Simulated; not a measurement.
# Cu4O6Ag4, PBE: a self-consistent calculation at fixed positions

Program: an electronic-structure code (development build), plane waves with its own PAW datasets. The cell is a slab in vacuum. It was generated, and needn't be a real material.

## Input

Lengths are in Å, energies in eV and positions fractional. Keys for the starting density, mixing and convergence are left out.

```yaml
crystal:
  lattice:
    - [6.81647, 0.0, 0.0]
    - [2.595287, 5.307249, 0.0]
    - [0.0, 0.0, 21.19860954]
  atoms:
    - { symbol: Cu, position: [0.113627, 0.442393, 0.42940294], spin: 1.0 }
    - { symbol: Cu, position: [0.844224, 0.308687, 0.54933987], spin: 1.0 }
    - { symbol: Cu, position: [0.104443, 0.968176, 0.43087147], spin: 1.0 }
    - { symbol: Cu, position: [0.615922, 0.399854, 0.41812545], spin: 1.0 }
    - { symbol: O, position: [0.15226, 0.208531, 0.59903031] }
    - { symbol: O, position: [0.271873, 0.111756, 0.40725818] }
    - { symbol: O, position: [0.539515, 0.517077, 0.52296025] }
    - { symbol: O, position: [0.969123, 0.749736, 0.46695813] }
    - { symbol: Ag, position: [0.378756, 0.818795, 0.55085896] }
    - { symbol: Ag, position: [0.627336, 0.959099, 0.42773137] }
    - { symbol: Ag, position: [0.365654, 0.311562, 0.5507479] }
    - { symbol: Ag, position: [0.863754, 0.850861, 0.55522144] }
    - { symbol: O, position: [0.261826, 0.573846, 0.4009697] }
    - { symbol: O, position: [0.960193, 0.300816, 0.47156261] }
kpoints:
  mp_grid: { grid: [3, 4, 1], shift: [0.5, 0.0, 0.0] }
magnetization:
  spin_polarized: true
scf:
  occupations: { method: methfessel_paxton, width: 0.0873 }
hamiltonian:
  pseudopotentials: { kind: paw }
  xc: pbe
efield:
  axis: 3
  dipole_correction: true
basis:
  ecutwfc: 420
```

## Result

- Free energy: -60250.6442 eV per cell, -4303.6174 eV per atom (its zero depends on the PAW datasets)
- Energy extrapolated to zero smearing: -60250.6437 eV per cell
- Valence electrons: 188
- k-points at the start of the run: 7
- Spin: collinear
- Total spin moment of the cell: about 0.4 μB

Electrons near each atom are the smooth valence density's integral over a sphere (radii in Å: Cu 1.40, O 0.95, Ag 1.40). The spheres may overlap, only waves up to 11 Å⁻¹ are summed, and the values aren't ionic charges. The spin moments are the program's own, from other spheres that don't overlap.

| Atom | Electrons | Spin moment, μB |
|---|---|---|
| Cu 1 | 20.43 | 0.00 |
| Cu 2 | 18.78 | 0.14 |
| Cu 3 | 19.05 | -0.03 |
| Cu 4 | 18.08 | 0.04 |
| O 5 | 5.44 | 0.08 |
| O 6 | 5.64 | 0.00 |
| O 7 | 5.76 | 0.03 |
| O 8 | 5.65 | 0.00 |
| Ag 9 | 18.54 | 0.01 |
| Ag 10 | 17.93 | 0.00 |
| Ag 11 | 18.07 | 0.02 |
| Ag 12 | 18.01 | 0.00 |
| O 13 | 5.65 | 0.00 |
| O 14 | 5.64 | 0.03 |

Long-wave Fourier components of the smooth valence density, as its integral over the cell times exp(-iG·r), in electrons:

| h k l | d, Å | Re | Im |
|---|---|---|---|
| 0 0 1 | 21.199 | -171 | -14.3 |
| 0 0 2 | 10.599 | 125 | 22.6 |
| 0 0 3 | 7.066 | -63.0 | -21.1 |
| 1 0 0 | 6.123 | 7.09 | -7.58 |
| 1 0 1 | 5.883 | -9.83 | 4.72 |
| 1 0 -1 | 5.883 | -4.03 | 6.27 |
| 1 1 0 | 5.335 | 5.50 | 1.07 |
| 0 1 0 | 5.307 | 0.55 | -17.4 |
| 1 0 2 | 5.302 | 11.6 | 2.69 |
| 1 0 -2 | 5.302 | 1.22 | -3.13 |
| 0 0 4 | 5.300 | -0.22 | 9.63 |
| 1 1 1 | 5.173 | -0.44 | -1.93 |
| 1 1 -1 | 5.173 | -10.6 | 0.37 |
| 0 1 1 | 5.148 | -1.43 | 17.3 |

This state isn't known to be the ground state.
